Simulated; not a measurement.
# ErC4O4, LDA: a self-consistent calculation at fixed positions

Program: an electronic-structure code (development build), plane waves with its own PAW datasets. The system is an isolated atom, molecule or cluster in a periodic box.

## Input

Lengths are in Å, energies in eV and positions fractional. Keys for the starting density, mixing and convergence are left out.

```yaml
crystal:
  lattice:
    - [17.678505, 0.0, 0.0]
    - [0.0, 17.678505, 0.0]
    - [0.0, 0.0, 17.678505]
  atoms:
    - { symbol: Er, position: [0.5, 0.5, 0.5], spin: 3 }
    - { symbol: C, position: [0.655641489, 0.5, 0.5] }
    - { symbol: O, position: [0.72069224, 0.5, 0.5] }
    - { symbol: C, position: [0.5, 0.655641489, 0.5] }
    - { symbol: O, position: [0.5, 0.72069224, 0.5] }
    - { symbol: C, position: [0.344358511, 0.5, 0.5] }
    - { symbol: O, position: [0.27930776, 0.5, 0.5] }
    - { symbol: C, position: [0.5, 0.344358511, 0.5] }
    - { symbol: O, position: [0.5, 0.27930776, 0.5] }
kpoints:
  mp_grid: { grid: [1, 1, 1], shift: [0.0, 0.0, 0.0] }
magnetization:
  spin_polarized: true
scf:
  occupations: { method: fermi_dirac }
hamiltonian:
  pseudopotentials: { kind: paw }
  xc: lda
basis:
  ecutwfc: 420
```

## Result

- Free energy: -15044.8476 eV per cell, -1671.6497 eV per atom (its zero depends on the PAW datasets)
- Energy extrapolated to zero smearing: -15044.5503 eV per cell
- Valence electrons: 62
- k-points at the start of the run: 1
- Spin: collinear
- Total spin moment of the cell: about 1.9 μB

Electrons near each atom are the smooth valence density's integral over a sphere (radii in Å: Er 1.40, C 1.06, O 0.95). The spheres may overlap, only waves up to 11 Å⁻¹ are summed, and the values aren't ionic charges. The spin moments are the program's own, from other spheres that don't overlap.

| Atom | Electrons | Spin moment, μB |
|---|---|---|
| Er 1 | 19.93 | 2.06 |
| C 2 | 4.68 | -0.01 |
| O 3 | 5.95 | -0.01 |
| C 4 | 4.68 | -0.01 |
| O 5 | 5.95 | -0.01 |
| C 6 | 4.68 | -0.01 |
| O 7 | 5.95 | -0.01 |
| C 8 | 4.68 | -0.01 |
| O 9 | 5.95 | -0.01 |

Long-wave Fourier components of the smooth valence density, as its integral over the cell times exp(-iG·r), in electrons:

| h k l | d, Å | Re | Im |
|---|---|---|---|
| 0 0 1 | 17.678 | -61.2 | 0.00 |
| 0 1 0 | 17.678 | -47.8 | 0.00 |
| 1 0 0 | 17.678 | -47.8 | 0.00 |
| 0 1 1 | 12.501 | 47.2 | 0.00 |
| 0 1 -1 | 12.501 | 47.2 | 0.00 |
| 1 0 1 | 12.501 | 47.2 | 0.00 |
| 1 0 -1 | 12.501 | 47.2 | 0.00 |
| 1 1 0 | 12.501 | 33.9 | 0.00 |
| 1 -1 0 | 12.501 | 33.9 | 0.00 |
| 1 1 1 | 10.207 | -33.5 | 0.00 |
| 1 1 -1 | 10.207 | -33.5 | 0.00 |
| 1 -1 1 | 10.207 | -33.5 | 0.00 |
| 1 -1 -1 | 10.207 | -33.5 | 0.00 |
| 0 0 2 | 8.839 | 58.9 | 0.00 |

This state isn't known to be the ground state.
